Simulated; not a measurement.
# Sc2Si2Sm2, PBE: a self-consistent calculation at fixed positions

Program: an electronic-structure code (development build), plane waves with its own PAW datasets. The cell matches entry 1536911 of the Crystallography Open Database, at 1.049 times its volume per atom.

## Input

Lengths are in Å, energies in eV and positions fractional. Keys for the starting density, mixing and convergence are left out.

```yaml
crystal:
  lattice:
    - [0.0, 4.32352, 0.0]
    - [4.32352, 0.0, 0.0]
    - [2.16176, 2.16176, -7.905285]
  atoms:
    - { symbol: Sc, position: [0.5, 0.0, 0.0] }
    - { symbol: Sc, position: [0.0, 0.5, 0.0] }
    - { symbol: Si, position: [0.12, 0.12, 0.76] }
    - { symbol: Si, position: [0.88, 0.88, 0.24] }
    - { symbol: Sm, position: [0.3249, 0.3249, 0.3502] }
    - { symbol: Sm, position: [0.6751, 0.6751, 0.6498] }
kpoints:
  mp_grid: { grid: [4, 4, 3], shift: [0.5, 0.5, 0.0] }
magnetization:
  spin_polarized: false
scf:
  occupations: { method: fermi_dirac }
  lower_state_search: "off"
hamiltonian:
  pseudopotentials: { kind: paw }
  xc: pbe
basis:
  ecutwfc: 420
```

## Result

- Free energy: -22026.8803 eV per cell, -3671.1467 eV per atom (its zero depends on the PAW datasets)
- Energy extrapolated to zero smearing: -22026.0057 eV per cell
- Valence electrons: 62
- k-points at the start of the run: 16
- Spin: not polarised

Electrons near each atom are the smooth valence density's integral over a sphere (radii in Å: Sc 1.40, Si 1.40, Sm 1.40). The spheres may overlap, only waves up to 11 Å⁻¹ are summed, and the values aren't ionic charges.

| Atom | Electrons |
|---|---|
| Sc 1 | 9.57 |
| Sc 2 | 9.57 |
| Si 3 | 3.28 |
| Si 4 | 3.28 |
| Sm 5 | 13.65 |
| Sm 6 | 13.65 |

Long-wave Fourier components of the smooth valence density, as its integral over the cell times exp(-iG·r), in electrons:

| h k l | d, Å | Re | Im |
|---|---|---|---|
| 0 0 1 | 7.905 | 3.52 | 0.00 |
| 0 1 0 | 4.170 | -7.04 | 0.00 |
| 0 1 1 | 4.170 | -7.04 | 0.00 |
| 1 0 0 | 4.170 | -7.04 | 0.00 |
| 1 0 1 | 4.170 | -7.04 | 0.00 |
| 0 0 2 | 3.953 | 4.66 | 0.00 |
| 0 1 2 | 3.343 | 16.9 | 0.00 |
| 0 1 -1 | 3.343 | 16.9 | 0.00 |
| 1 0 2 | 3.343 | 16.9 | 0.00 |
| 1 0 -1 | 3.343 | 16.9 | 0.00 |
| 1 1 1 | 3.057 | 7.22 | 0.00 |
| 1 -1 0 | 3.057 | 7.22 | 0.00 |
| 1 1 0 | 2.851 | -21.6 | 0.00 |
| 1 1 2 | 2.851 | -21.6 | 0.00 |

This state isn't known to be the ground state.
